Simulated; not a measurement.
# O2Tm2S, revPBE: a self-consistent calculation at fixed positions

Program: an electronic-structure code (development build), plane waves with its own PAW datasets. The cell is a known structure type with other elements put in, at an estimated volume. It was generated, and needn't be a real material.

## Input

Lengths are in Å, energies in eV and positions fractional. Keys for the starting density, mixing and convergence are left out.

```yaml
crystal:
  lattice:
    - [3.714274, 0.0, 0.0]
    - [-1.857137, 3.216657, 0.0]
    - [0.0, 0.0, 6.604786]
  atoms:
    - { symbol: O, position: [0.3333, 0.6667, 0.62] }
    - { symbol: O, position: [0.6667, 0.3333, 0.38] }
    - { symbol: Tm, position: [0.3333, 0.6667, 0.29] }
    - { symbol: Tm, position: [0.6667, 0.3333, 0.71] }
    - { symbol: S, position: [0.0, 0.0, 0.0] }
kpoints:
  mp_grid: { grid: [6, 6, 3], shift: [0.0, 0.0, 0.0] }
magnetization:
  spin_polarized: false
scf:
  occupations: { method: fermi_dirac }
  lower_state_search: "off"
hamiltonian:
  pseudopotentials: { kind: paw }
  xc: revpbe
basis:
  ecutwfc: 420
```

## Result

- Free energy: -27889.6654 eV per cell, -5577.9331 eV per atom (its zero depends on the PAW datasets)
- Energy extrapolated to zero smearing: -27889.2740 eV per cell
- Valence electrons: 64
- k-points at the start of the run: 34
- Spin: not polarised

Electrons near each atom are the smooth valence density's integral over a sphere (radii in Å: O 0.95, Tm 1.40, S 1.32). The spheres may overlap, only waves up to 11 Å⁻¹ are summed, and the values aren't ionic charges.

| Atom | Electrons |
|---|---|
| O 1 | 5.76 |
| O 2 | 5.76 |
| Tm 3 | 21.03 |
| Tm 4 | 21.03 |
| S 5 | 5.35 |

Long-wave Fourier components of the smooth valence density, as its integral over the cell times exp(-iG·r), in electrons:

| h k l | d, Å | Re | Im |
|---|---|---|---|
| 0 0 1 | 6.605 | -13.5 | 0.00 |
| 0 0 2 | 3.302 | -25.3 | 0.00 |
| 1 0 0 | 3.217 | -18.1 | 0.00 |
| 0 1 0 | 3.217 | -18.1 | 0.00 |
| 1 -1 0 | 3.217 | -18.2 | 0.00 |
| 0 1 1 | 2.892 | 30.1 | 0.00 |
| 0 1 -1 | 2.892 | -10.9 | 0.00 |
| 1 0 1 | 2.892 | -10.9 | 0.00 |
| 1 0 -1 | 2.892 | 30.1 | 0.00 |
| 1 -1 1 | 2.892 | 30.1 | 0.00 |
| 1 -1 -1 | 2.892 | -10.9 | 0.00 |
| 1 0 2 | 2.304 | 17.3 | 0.00 |
| 1 0 -2 | 2.304 | 8.00 | 0.00 |
| 0 1 2 | 2.304 | 8.00 | 0.00 |

This state isn't known to be the ground state.
